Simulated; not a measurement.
# O3CoNd, PBE: a self-consistent calculation at fixed positions

Program: an electronic-structure code (development build), plane waves with its own PAW datasets. The cell is strained, with displaced atoms. It was generated, and needn't be a real material.

## Input

Lengths are in Å, energies in eV and positions fractional. Keys for the starting density, mixing and convergence are left out.

```yaml
crystal:
  lattice:
    - [3.66932, 0.064795, -0.068656]
    - [0.064795, 3.832358, 0.095043]
    - [-0.068656, 0.095043, 3.849258]
  atoms:
    - { symbol: O, position: [0.522101, 0.491769, 0.990649] }
    - { symbol: O, position: [0.005456, 0.504467, 0.503944] }
    - { symbol: O, position: [0.503338, 0.993214, 0.504586] }
    - { symbol: Co, position: [0.49256, 0.490612, 0.493135] }
    - { symbol: Nd, position: [0.980823, 0.001735, 0.010064] }
kpoints:
  mp_grid: { grid: [5, 5, 5], shift: [0.0, 0.5, 0.5] }
magnetization:
  spin_polarized: false
scf:
  occupations: { method: fermi_dirac }
  lower_state_search: "off"
hamiltonian:
  pseudopotentials: { kind: paw }
  xc: pbe
basis:
  ecutwfc: 420
```

## Result

- Free energy: -14160.6962 eV per cell, -2832.1392 eV per atom (its zero depends on the PAW datasets)
- Energy extrapolated to zero smearing: -14160.3908 eV per cell
- Valence electrons: 49
- k-points at the start of the run: 63
- Spin: not polarised

Electrons near each atom are the smooth valence density's integral over a sphere (radii in Å: O 0.95, Co 1.39, Nd 1.40). The spheres may overlap, only waves up to 11 Å⁻¹ are summed, and the values aren't ionic charges.

| Atom | Electrons |
|---|---|
| O 1 | 5.68 |
| O 2 | 5.73 |
| O 3 | 5.68 |
| Co 4 | 18.15 |
| Nd 5 | 11.42 |

Long-wave Fourier components of the smooth valence density, as the integral over the cell of the density times exp(-iG·r), in electrons:

| h k l | d, Å | Re | Im |
|---|---|---|---|
| 0 0 1 | 3.844 | -10.4 | -0.57 |
| 0 1 0 | 3.827 | -10.4 | -0.81 |
| 1 0 0 | 3.666 | -10.5 | 0.98 |
| 0 1 1 | 2.783 | 13.6 | 0.03 |
| 1 0 -1 | 2.704 | 13.3 | 1.99 |
| 1 1 0 | 2.696 | 13.2 | 1.69 |
| 0 1 -1 | 2.646 | 13.0 | 0.19 |
| 1 0 1 | 2.604 | 12.8 | 1.73 |
| 1 -1 0 | 2.601 | 12.7 | 0.07 |
| 1 -1 -1 | 2.218 | 3.79 | 0.44 |
| 1 1 1 | 2.215 | 4.04 | -1.80 |
| 1 1 -1 | 2.199 | 3.76 | -0.44 |
| 1 -1 1 | 2.095 | 3.16 | -0.90 |
| 0 0 2 | 1.922 | 20.5 | 0.47 |

This state isn't known to be the ground state. Spin polarisation was switched off, and a magnetic state may lie much lower.
